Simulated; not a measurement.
# SbRh2Na3O6, r2SCAN: a self-consistent calculation at fixed positions

Program: an electronic-structure code (development build), plane waves with its own PAW datasets. The cell is disordered. It was generated, and needn't be a real material.

## Input

Lengths are in Å, energies in eV and positions fractional. Keys for the starting density, mixing and convergence are left out.

```yaml
crystal:
  lattice:
    - [5.841131, -0.504096, -0.423967]
    - [-1.188742, 6.370447, -0.161646]
    - [-0.5574, -0.062401, 4.098919]
  atoms:
    - { symbol: Sb, position: [0.712452, 0.76661, 0.667586] }
    - { symbol: Rh, position: [0.268701, 0.899589, 0.876096] }
    - { symbol: Rh, position: [0.969762, 0.576411, 0.070063] }
    - { symbol: Na, position: [0.539331, 0.409654, 0.240464] }
    - { symbol: Na, position: [0.757114, 0.081248, 0.130973] }
    - { symbol: Na, position: [0.232019, 0.487445, 0.64619] }
    - { symbol: O, position: [0.126724, 0.310235, 0.090103] }
    - { symbol: O, position: [0.146233, 0.070742, 0.214369] }
    - { symbol: O, position: [0.017458, 0.054422, 0.609264] }
    - { symbol: O, position: [0.41501, 0.882474, 0.450529] }
    - { symbol: O, position: [0.51024, 0.751724, 0.179843] }
    - { symbol: O, position: [0.834362, 0.317969, 0.623765] }
kpoints:
  mp_grid: { grid: [3, 3, 5], shift: [0.5, 0.5, 0.5] }
magnetization:
  spin_polarized: false
scf:
  occupations: { method: gaussian, width: 0.028 }
  lower_state_search: "off"
hamiltonian:
  pseudopotentials: { kind: paw }
  xc: r2scan
basis:
  ecutwfc: 500
```

## Result

- Free energy: -27190.4097 eV per cell, -2265.8675 eV per atom (its zero depends on the PAW datasets)
- Energy extrapolated to zero smearing: -27190.4085 eV per cell
- Valence electrons: 112
- k-points at the start of the run: 23
- Spin: not polarised

Electrons near each atom are the smooth valence density's integral over a sphere (radii in Å: Sb 1.40, Rh 1.40, Na 1.40, O 0.95). The spheres may overlap, only waves up to 11 Å⁻¹ are summed, and the values aren't ionic charges.

| Atom | Electrons |
|---|---|
| Sb 1 | 13.21 |
| Rh 2 | 16.29 |
| Rh 3 | 16.15 |
| Na 4 | 8.58 |
| Na 5 | 8.63 |
| Na 6 | 8.57 |
| O 7 | 5.55 |
| O 8 | 5.45 |
| O 9 | 5.48 |
| O 10 | 5.61 |
| O 11 | 5.69 |
| O 12 | 5.45 |

Long-wave Fourier components of the smooth valence density, as its integral over the cell times exp(-iG·r), in electrons:

| h k l | d, Å | Re | Im |
|---|---|---|---|
| 0 1 0 | 6.235 | 2.28 | 14.2 |
| 1 0 0 | 5.535 | 8.75 | -4.19 |
| 1 -1 0 | 4.850 | -6.12 | 4.66 |
| 0 0 1 | 4.039 | 11.8 | -0.89 |
| 1 1 0 | 3.671 | -4.71 | -15.5 |
| 1 0 -1 | 3.660 | 5.52 | -11.2 |
| 0 1 -1 | 3.509 | 10.8 | -2.76 |
| 1 -1 -1 | 3.328 | -10.9 | -10.3 |
| 0 1 1 | 3.283 | -12.6 | 7.02 |
| 0 2 0 | 3.117 | 9.80 | 9.41 |
| 1 -2 0 | 3.103 | -2.76 | 4.96 |
| 1 1 -1 | 3.009 | -8.22 | 3.73 |
| 1 0 1 | 2.972 | 13.7 | 0.27 |
| 1 -1 1 | 2.920 | -13.7 | -11.2 |

This state isn't known to be the ground state.
